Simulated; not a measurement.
# SbTe6Na, PBE: a self-consistent calculation at fixed positions

Program: an electronic-structure code (development build), plane waves with its own PAW datasets. The cell is a known structure type with other elements put in, then strained and with its atoms displaced. It was generated, and needn't be a real material.

## Input

Lengths are in Å, energies in eV and positions fractional. Keys for the starting density, mixing and convergence are left out.

```yaml
crystal:
  lattice:
    - [-0.005762, 5.40383, 5.396091]
    - [5.415288, -0.004216, 5.394545]
    - [5.41841, 5.405407, -0.007339]
  atoms:
    - { symbol: Sb, position: [0.997789, 0.019842, 0.959493] }
    - { symbol: Te, position: [0.764692, 0.218169, 0.202885] }
    - { symbol: Te, position: [0.189625, 0.76349, 0.198122] }
    - { symbol: Te, position: [0.208108, 0.768198, 0.792027] }
    - { symbol: Te, position: [0.793821, 0.197433, 0.763318] }
    - { symbol: Te, position: [0.23983, 0.19128, 0.787614] }
    - { symbol: Te, position: [0.751433, 0.752491, 0.272758] }
    - { symbol: Na, position: [0.480401, 0.492966, 0.528763] }
kpoints:
  mp_grid: { grid: [3, 3, 3], shift: [0.5, 0.5, 0.0] }
magnetization:
  spin_polarized: false
scf:
  occupations: { method: fermi_dirac, width: 0.0572 }
  lower_state_search: "off"
hamiltonian:
  pseudopotentials: { kind: paw }
  xc: pbe
basis:
  ecutwfc: 420
```

## Result

- Free energy: -49836.2584 eV per cell, -6229.5323 eV per atom (its zero depends on the PAW datasets)
- Energy extrapolated to zero smearing: -49836.2363 eV per cell
- Valence electrons: 120
- k-points at the start of the run: 14
- Spin: not polarised

Electrons near each atom are the smooth valence density's integral over a sphere (radii in Å: Sb 1.40, Te 1.40, Na 1.40). The spheres may overlap, only waves up to 11 Å⁻¹ are summed, and the values aren't ionic charges.

| Atom | Electrons |
|---|---|
| Sb 1 | 14.77 |
| Te 2 | 14.23 |
| Te 3 | 14.25 |
| Te 4 | 14.37 |
| Te 5 | 14.53 |
| Te 6 | 14.41 |
| Te 7 | 14.04 |
| Na 8 | 8.35 |

Long-wave Fourier components of the smooth valence density, as its integral over the cell times exp(-iG·r), in electrons:

| h k l | d, Å | Re | Im |
|---|---|---|---|
| 0 0 1 | 6.250 | 19.0 | 5.36 |
| 1 0 0 | 6.247 | 19.7 | 0.19 |
| 0 1 0 | 6.245 | 19.9 | -0.25 |
| 1 1 1 | 6.239 | 25.2 | 5.70 |
| 0 1 1 | 5.420 | 47.9 | 5.16 |
| 1 0 1 | 5.407 | 49.6 | -2.75 |
| 1 1 0 | 5.399 | 46.7 | 2.62 |
| 1 -1 0 | 3.829 | -0.86 | -0.80 |
| 1 0 -1 | 3.828 | -2.63 | -8.10 |
| 1 1 2 | 3.827 | 1.90 | -12.1 |
| 0 1 -1 | 3.822 | -1.82 | -9.54 |
| 1 2 1 | 3.822 | -2.61 | 1.63 |
| 2 1 1 | 3.818 | 0.57 | 0.51 |
| 1 -1 -1 | 3.268 | -4.61 | -4.47 |

This state isn't known to be the ground state.
